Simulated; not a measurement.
# Lu2O6B2, a composed functional: a self-consistent calculation at fixed positions

Program: an electronic-structure code (development build), plane waves with its own PAW datasets. The cell is strained, with displaced atoms. It was generated, and needn't be a real material.

## Input

Lengths are in Å, energies in eV and positions fractional. Keys for the starting density, mixing and convergence are left out.

```yaml
crystal:
  lattice:
    - [2.47153, 4.254615, -0.002446]
    - [-2.448885, 4.241541, 0.009123]
    - [-2.469153, 1.413724, 5.411465]
  atoms:
    - { symbol: Lu, position: [0.99127, 0.991127, 0.996192] }
    - { symbol: Lu, position: [0.48103, 0.005464, 0.503691] }
    - { symbol: O, position: [0.969805, 0.765706, 0.762327] }
    - { symbol: O, position: [0.260667, 0.208001, 0.760995] }
    - { symbol: O, position: [0.544272, 0.486811, 0.757284] }
    - { symbol: O, position: [0.023861, 0.231119, 0.246576] }
    - { symbol: O, position: [0.746935, 0.768372, 0.258727] }
    - { symbol: O, position: [0.44595, 0.510222, 0.259179] }
    - { symbol: B, position: [0.229773, 0.528591, 0.717025] }
    - { symbol: B, position: [0.755537, 0.475148, 0.262816] }
kpoints:
  mp_grid: { grid: [5, 5, 4], shift: [0.5, 0.5, 0.0] }
magnetization:
  spin_polarized: false
scf:
  occupations: { method: fermi_dirac }
  lower_state_search: "off"
hamiltonian:
  pseudopotentials: { kind: paw }
  xc:
    exchange: { pbe: { weight: 1.0, kappa: 0.451, mu: 0.1811 } }
    correlation: lda
basis:
  ecutwfc: 420
```

## Result

- Free energy: -33254.4405 eV per cell, -3325.4440 eV per atom (its zero depends on the PAW datasets)
- Energy extrapolated to zero smearing: -33254.4405 eV per cell
- Valence electrons: 92
- k-points at the start of the run: 51
- Spin: not polarised

Electrons near each atom are the smooth valence density's integral over a sphere (radii in Å: Lu 1.40, O 0.95, B 1.15). The spheres may overlap, only waves up to 11 Å⁻¹ are summed, and the values aren't ionic charges.

| Atom | Electrons |
|---|---|
| Lu 1 | 23.05 |
| Lu 2 | 23.03 |
| O 3 | 5.95 |
| O 4 | 5.91 |
| O 5 | 5.88 |
| O 6 | 5.99 |
| O 7 | 5.90 |
| O 8 | 5.89 |
| B 9 | 4.95 |
| B 10 | 5.28 |

Long-wave Fourier components of the smooth valence density, as the integral over the cell of the density times exp(-iG·r), in electrons:

| h k l | d, Å | Re | Im |
|---|---|---|---|
| 0 0 1 | 5.404 | -0.01 | 0.94 |
| 1 0 0 | 4.124 | 0.23 | -1.34 |
| 0 1 1 | 4.114 | 0.73 | 3.01 |
| 1 1 0 | 4.108 | -0.61 | 0.38 |
| 1 0 -1 | 3.781 | 30.3 | 3.33 |
| 1 1 1 | 3.765 | 28.7 | 3.43 |
| 0 1 0 | 3.755 | 28.1 | 0.49 |
| 0 1 2 | 2.940 | 41.6 | -0.08 |
| 1 0 1 | 2.934 | 41.2 | 2.45 |
| 1 1 -1 | 2.930 | 41.4 | 3.44 |
| 0 0 2 | 2.702 | 4.96 | 2.19 |
| 1 0 -2 | 2.586 | 0.57 | -2.06 |
| 1 1 2 | 2.579 | -0.05 | 1.86 |
| 0 1 -1 | 2.571 | 0.17 | -0.18 |

This state isn't known to be the ground state.
